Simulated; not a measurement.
# Sb4Lu2, a composed functional: a self-consistent calculation at fixed positions

Program: an electronic-structure code (development build), plane waves with its own PAW datasets. The cell is a known structure type with other elements put in, at an estimated volume, with no exact symmetry. It was generated, and needn't be a real material.

## Input

Lengths are in Å, energies in eV and positions fractional. Keys for the starting density, mixing and convergence are left out.

```yaml
crystal:
  lattice:
    - [-0.04002566, 3.65790927, -0.04802642]
    - [5.26566434, -1.88537424, -0.11799698]
    - [-0.78742938, 1.93472069, -7.48416269]
  atoms:
    - { symbol: Sb, position: [0.175868, 0.258166, 0.955246] }
    - { symbol: Sb, position: [0.846609, 0.732166, 0.040235] }
    - { symbol: Lu, position: [0.857637, 0.397246, 0.687895] }
    - { symbol: Lu, position: [0.160378, 0.607298, 0.310421] }
    - { symbol: Sb, position: [0.602436, 0.808511, 0.610109] }
    - { symbol: Sb, position: [0.386356, 0.194859, 0.396584] }
kpoints:
  mp_grid: { grid: [5, 4, 3], shift: [0.5, 0.0, 0.0] }
magnetization:
  spin_polarized: false
scf:
  occupations: { method: gaussian, width: 0.0178 }
  lower_state_search: "off"
hamiltonian:
  pseudopotentials: { kind: paw }
  xc: { exchange: pbe, correlation: pbe }
basis:
  ecutwfc: 420
```

## Result

- Free energy: -55404.0478 eV per cell, -9234.0080 eV per atom (its zero depends on the PAW datasets)
- Energy extrapolated to zero smearing: -55404.0469 eV per cell
- Valence electrons: 110
- k-points at the start of the run: 31
- Spin: not polarised

Electrons near each atom are the smooth valence density's integral over a sphere (radii in Å: Sb 1.40, Lu 1.40). The spheres may overlap, only waves up to 11 Å⁻¹ are summed, and the values aren't ionic charges.

| Atom | Electrons |
|---|---|
| Sb 1 | 13.21 |
| Sb 2 | 13.22 |
| Lu 3 | 23.18 |
| Lu 4 | 23.15 |
| Sb 5 | 13.24 |
| Sb 6 | 13.25 |

Long-wave Fourier components of the smooth valence density, as its integral over the cell times exp(-iG·r), in electrons:

| h k l | d, Å | Re | Im |
|---|---|---|---|
| 0 0 1 | 7.476 | -12.6 | 0.73 |
| 0 1 0 | 5.232 | -27.6 | 0.32 |
| 0 1 -1 | 4.446 | -11.9 | 0.19 |
| 0 1 1 | 4.143 | 19.8 | 0.47 |
| 0 0 2 | 3.738 | -5.06 | 0.00 |
| 1 -1 1 | 3.421 | 19.0 | -2.36 |
| 1 -1 0 | 3.346 | -13.2 | 0.17 |
| 1 0 1 | 3.345 | -17.4 | 1.11 |
| 1 0 0 | 3.344 | 15.9 | -2.43 |
| 0 1 -2 | 3.155 | 9.00 | -1.38 |
| 0 1 2 | 2.939 | 29.6 | -0.48 |
| 1 -1 2 | 2.919 | 40.7 | -0.95 |
| 1 0 2 | 2.827 | 27.1 | -0.92 |
| 1 0 -1 | 2.825 | 38.9 | -0.50 |

This state isn't known to be the ground state.
